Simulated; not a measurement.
# O2NaNi, a composed functional: a self-consistent calculation at fixed positions

Program: an electronic-structure code (development build), plane waves with its own PAW datasets. The cell is a known structure type with other elements put in, at an estimated volume. It was generated, and needn't be a real material.

## Input

Lengths are in Å, energies in eV and positions fractional. Keys for the starting density, mixing and convergence are left out.

```yaml
crystal:
  lattice:
    - [0.0, 2.82965419, 0.0]
    - [2.78513158, -1.41482709, 0.0]
    - [-0.56370491, 1.41482709, -5.2588436]
  atoms:
    - { symbol: O, position: [0.278, 0.761, 0.205] }
    - { symbol: O, position: [0.722, 0.239, 0.795] }
    - { symbol: Na, position: [0.5, 0.5, 0.5] }
    - { symbol: Ni, position: [0.0, 0.0, 0.0], spin: 2.0 }
kpoints:
  mp_grid: { grid: [7, 6, 4], shift: [0, 0, 0] }
magnetization:
  spin_polarized: true
scf:
  occupations: { method: fermi_dirac }
hamiltonian:
  pseudopotentials: { kind: paw }
  xc: { exchange: pbe, correlation: pbe, exx: { coeff: 0.144 } }
basis:
  ecutwfc: 420
```

## Result

- Free energy: -8459.6649 eV per cell, -2114.9162 eV per atom (its zero depends on the PAW datasets)
- Energy extrapolated to zero smearing: -8459.6649 eV per cell
- Valence electrons: 39
- k-points at the start of the run: 86
- Spin: collinear
- Total spin moment of the cell: about 1.0 μB

Electrons near each atom are the smooth valence density's integral over a sphere (radii in Å: O 0.95, Na 1.40, Ni 1.38). The spheres may overlap, only waves up to 11 Å⁻¹ are summed, and the values aren't ionic charges. The spin moments are the program's own, from other spheres that don't overlap.

| Atom | Electrons | Spin moment, μB |
|---|---|---|
| O 1 | 5.65 | 0.06 |
| O 2 | 5.65 | 0.06 |
| Na 3 | 8.60 | 0.00 |
| Ni 4 | 17.99 | 0.84 |

Long-wave Fourier components of the smooth valence density, as its integral over the cell times exp(-iG·r), in electrons:

| h k l | d, Å | Re | Im |
|---|---|---|---|
| 0 0 1 | 5.259 | 11.2 | 0.00 |
| 0 1 0 | 2.769 | 7.02 | 0.00 |
| 0 0 2 | 2.629 | 11.9 | 0.00 |
| 0 1 -1 | 2.566 | 11.1 | 0.00 |
| 1 0 0 | 2.478 | 4.67 | 0.00 |
| 1 -1 1 | 2.478 | 4.67 | 0.00 |
| 1 0 1 | 2.424 | 10.5 | 0.00 |
| 1 -1 0 | 2.424 | 10.5 | 0.00 |
| 0 1 1 | 2.349 | 24.7 | 0.00 |
| 1 0 -1 | 2.095 | 22.1 | 0.00 |
| 1 -1 2 | 2.095 | 22.1 | 0.00 |
| 0 1 -2 | 2.017 | 1.60 | 0.00 |
| 1 0 2 | 2.001 | 2.87 | 0.00 |
| 1 -1 -1 | 2.001 | 2.87 | 0.00 |

This state isn't known to be the ground state.
